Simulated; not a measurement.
# K2BLi6Na, r2SCAN: a self-consistent calculation at fixed positions

Program: an electronic-structure code (development build), plane waves with its own PAW datasets. The cell is a known structure type with other elements put in, at an estimated volume. It was generated, and needn't be a real material.

## Input

Lengths are in Å, energies in eV and positions fractional. Keys for the starting density, mixing and convergence are left out.

```yaml
crystal:
  lattice:
    - [0.0, 4.234905, 4.234905]
    - [4.234905, 0.0, 4.234905]
    - [4.234905, 4.234905, 0.0]
  atoms:
    - { symbol: K, position: [0.25, 0.25, 0.25] }
    - { symbol: K, position: [0.75, 0.75, 0.75] }
    - { symbol: B, position: [0.0, 0.0, 0.0] }
    - { symbol: Li, position: [0.7658, 0.2342, 0.2342] }
    - { symbol: Li, position: [0.2342, 0.7658, 0.2342] }
    - { symbol: Li, position: [0.2342, 0.7658, 0.7658] }
    - { symbol: Li, position: [0.7658, 0.2342, 0.7658] }
    - { symbol: Li, position: [0.2342, 0.2342, 0.7658] }
    - { symbol: Li, position: [0.7658, 0.7658, 0.2342] }
    - { symbol: Na, position: [0.5, 0.5, 0.5] }
kpoints:
  mp_grid: { grid: [4, 4, 4], shift: [0.0, 0.0, 0.0] }
magnetization:
  spin_polarized: false
scf:
  occupations: { method: gaussian, width: 0.1387 }
  lower_state_search: "off"
hamiltonian:
  pseudopotentials: { kind: paw }
  xc: r2scan
basis:
  ecutwfc: 500
```

## Result

- Free energy: -5952.0209 eV per cell, -595.2021 eV per atom (its zero depends on the PAW datasets)
- Energy extrapolated to zero smearing: -5952.0061 eV per cell
- Valence electrons: 48
- k-points at the start of the run: 8
- Spin: not polarised

Electrons near each atom are the smooth valence density's integral over a sphere (radii in Å: K 1.40, B 1.15, Li 1.40, Na 1.40). The spheres may overlap, only waves up to 11 Å⁻¹ are summed, and the values aren't ionic charges.

| Atom | Electrons |
|---|---|
| K 1 | 7.96 |
| K 2 | 7.96 |
| B 3 | 2.74 |
| Li 4 | 3.08 |
| Li 5 | 3.08 |
| Li 6 | 3.08 |
| Li 7 | 3.08 |
| Li 8 | 3.08 |
| Li 9 | 3.08 |
| Na 10 | 8.71 |

Long-wave Fourier components of the smooth valence density, as its integral over the cell times exp(-iG·r), in electrons:

| h k l | d, Å | Re | Im |
|---|---|---|---|
| 0 0 1 | 4.890 | -3.73 | 0.00 |
| 0 1 0 | 4.890 | -3.73 | 0.00 |
| 1 0 0 | 4.890 | -3.73 | 0.00 |
| 1 1 1 | 4.890 | -3.73 | 0.00 |
| 0 1 1 | 4.235 | 1.52 | 0.00 |
| 1 0 1 | 4.235 | 1.52 | 0.00 |
| 1 1 0 | 4.235 | 1.52 | 0.00 |
| 0 1 -1 | 2.994 | 14.6 | 0.00 |
| 1 0 -1 | 2.994 | 14.6 | 0.00 |
| 1 1 2 | 2.994 | 14.6 | 0.00 |
| 1 2 1 | 2.994 | 14.6 | 0.00 |
| 1 -1 0 | 2.994 | 14.6 | 0.00 |
| 2 1 1 | 2.994 | 14.6 | 0.00 |
| 0 1 2 | 2.554 | -5.53 | 0.00 |

This state isn't known to be the ground state.
